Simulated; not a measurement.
# LaSb, a composed functional: a self-consistent calculation at fixed positions

Program: an electronic-structure code (development build), plane waves with its own PAW datasets. The cell matches entry 1538267 of the Crystallography Open Database, at 0.997 times its volume per atom.

## Input

Lengths are in Å, energies in eV and positions fractional. Keys for the starting density, mixing and convergence are left out.

```yaml
crystal:
  lattice:
    - [0.0, 3.24711017, 3.24711017]
    - [3.24711017, 0.0, 3.24711017]
    - [3.24711017, 3.24711017, 0.0]
  atoms:
    - { symbol: La, position: [0.0, 0.0, 0.0] }
    - { symbol: Sb, position: [0.5, 0.5, 0.5] }
kpoints:
  mp_grid: { grid: [5, 5, 5], shift: [0.0, 0.0, 0.0] }
magnetization:
  spin_polarized: false
scf:
  occupations: { method: cold, width: 0.1369 }
  lower_state_search: "off"
hamiltonian:
  pseudopotentials: { kind: paw }
  xc: { exchange: r2scan, correlation: pbesol }
basis:
  ecutwfc: 500
```

## Result

- Free energy: -12786.4967 eV per cell, -6393.2484 eV per atom (its zero depends on the PAW datasets)
- Energy extrapolated to zero smearing: -12786.4957 eV per cell
- Valence electrons: 26
- k-points at the start of the run: 10
- Spin: not polarised

Electrons near each atom are the smooth valence density's integral over a sphere (radii in Å: La 1.40, Sb 1.40). The spheres may overlap, only waves up to 11 Å⁻¹ are summed, and the values aren't ionic charges.

| Atom | Electrons |
|---|---|
| La 1 | 8.13 |
| Sb 2 | 13.32 |

Long-wave Fourier components of the smooth valence density, as its integral over the cell times exp(-iG·r), in electrons:

| h k l | d, Å | Re | Im |
|---|---|---|---|
| 0 0 1 | 3.749 | -5.15 | 0.00 |
| 0 1 0 | 3.749 | -5.15 | 0.00 |
| 1 0 0 | 3.749 | -5.15 | 0.00 |
| 1 1 1 | 3.749 | -5.15 | 0.00 |
| 0 1 1 | 3.247 | 14.0 | 0.00 |
| 1 0 1 | 3.247 | 14.0 | 0.00 |
| 1 1 0 | 3.247 | 14.0 | 0.00 |
| 0 1 -1 | 2.296 | 9.02 | 0.00 |
| 1 0 -1 | 2.296 | 9.02 | 0.00 |
| 1 1 2 | 2.296 | 9.02 | 0.00 |
| 1 2 1 | 2.296 | 9.02 | 0.00 |
| 1 -1 0 | 2.296 | 9.02 | 0.00 |
| 2 1 1 | 2.296 | 9.02 | 0.00 |
| 0 1 2 | 1.958 | -4.27 | 0.00 |

This state isn't known to be the ground state.
